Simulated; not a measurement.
# BiAgCs2Cl6, r2SCAN: a self-consistent calculation at fixed positions

Program: an electronic-structure code (development build), plane waves with its own PAW datasets. The cell is a known structure type with other elements put in, then strained and with its atoms displaced. It was generated, and needn't be a real material.

## Input

Lengths are in Å, energies in eV and positions fractional. Keys for the starting density, mixing and convergence are left out.

```yaml
crystal:
  lattice:
    - [0.012432, 5.325163, 5.332253]
    - [5.699081, -0.051565, 5.39625]
    - [5.528185, 5.218264, 0.119331]
  atoms:
    - { symbol: Bi, position: [0.990885, 0.997368, 0.005933] }
    - { symbol: Ag, position: [0.520001, 0.480725, 0.482052] }
    - { symbol: Cs, position: [0.227486, 0.270965, 0.254778] }
    - { symbol: Cs, position: [0.741215, 0.778871, 0.729998] }
    - { symbol: Cl, position: [0.25187, 0.74062, 0.266278] }
    - { symbol: Cl, position: [0.243499, 0.76653, 0.742175] }
    - { symbol: Cl, position: [0.733948, 0.252472, 0.773236] }
    - { symbol: Cl, position: [0.743851, 0.239608, 0.251023] }
    - { symbol: Cl, position: [0.236614, 0.265212, 0.750356] }
    - { symbol: Cl, position: [0.742488, 0.748175, 0.249399] }
kpoints:
  mp_grid: { grid: [3, 3, 3], shift: [0.5, 0.5, 0.0] }
magnetization:
  spin_polarized: false
scf:
  occupations: { method: fermi_dirac }
  lower_state_search: "off"
hamiltonian:
  pseudopotentials: { kind: paw }
  xc: r2scan
basis:
  ecutwfc: 500
```

## Result

- Free energy: -37903.6832 eV per cell, -3790.3683 eV per atom (its zero depends on the PAW datasets)
- Energy extrapolated to zero smearing: -37903.6832 eV per cell
- Valence electrons: 94
- k-points at the start of the run: 14
- Spin: not polarised

Electrons near each atom are the smooth valence density's integral over a sphere (radii in Å: Bi 1.40, Ag 1.40, Cs 1.40, Cl 1.28). The spheres may overlap, only waves up to 11 Å⁻¹ are summed, and the values aren't ionic charges.

| Atom | Electrons |
|---|---|
| Bi 1 | 12.56 |
| Ag 2 | 17.91 |
| Cs 3 | 6.67 |
| Cs 4 | 6.67 |
| Cl 5 | 6.23 |
| Cl 6 | 6.19 |
| Cl 7 | 6.24 |
| Cl 8 | 6.23 |
| Cl 9 | 6.23 |
| Cl 10 | 6.24 |

Long-wave Fourier components of the smooth valence density, as the integral over the cell of the density times exp(-iG·r), in electrons:

| h k l | d, Å | Re | Im |
|---|---|---|---|
| 0 1 0 | 6.337 | -4.28 | -1.88 |
| 1 1 1 | 6.263 | -4.20 | -1.41 |
| 1 0 0 | 6.244 | -4.43 | 2.80 |
| 0 0 1 | 6.082 | -5.65 | -2.43 |
| 0 1 1 | 5.603 | 27.2 | 3.26 |
| 1 1 0 | 5.302 | 27.3 | 2.20 |
| 1 0 1 | 5.296 | 27.4 | 0.63 |
| 1 2 1 | 3.918 | 23.6 | 1.98 |
| 1 -1 0 | 3.906 | 23.2 | -0.69 |
| 1 1 2 | 3.793 | 23.3 | 4.83 |
| 1 0 -1 | 3.788 | 22.8 | -1.33 |
| 2 1 1 | 3.768 | 23.3 | 1.43 |
| 0 1 -1 | 3.726 | 23.0 | -2.39 |
| 0 2 1 | 3.401 | -6.74 | -4.71 |

This state isn't known to be the ground state.
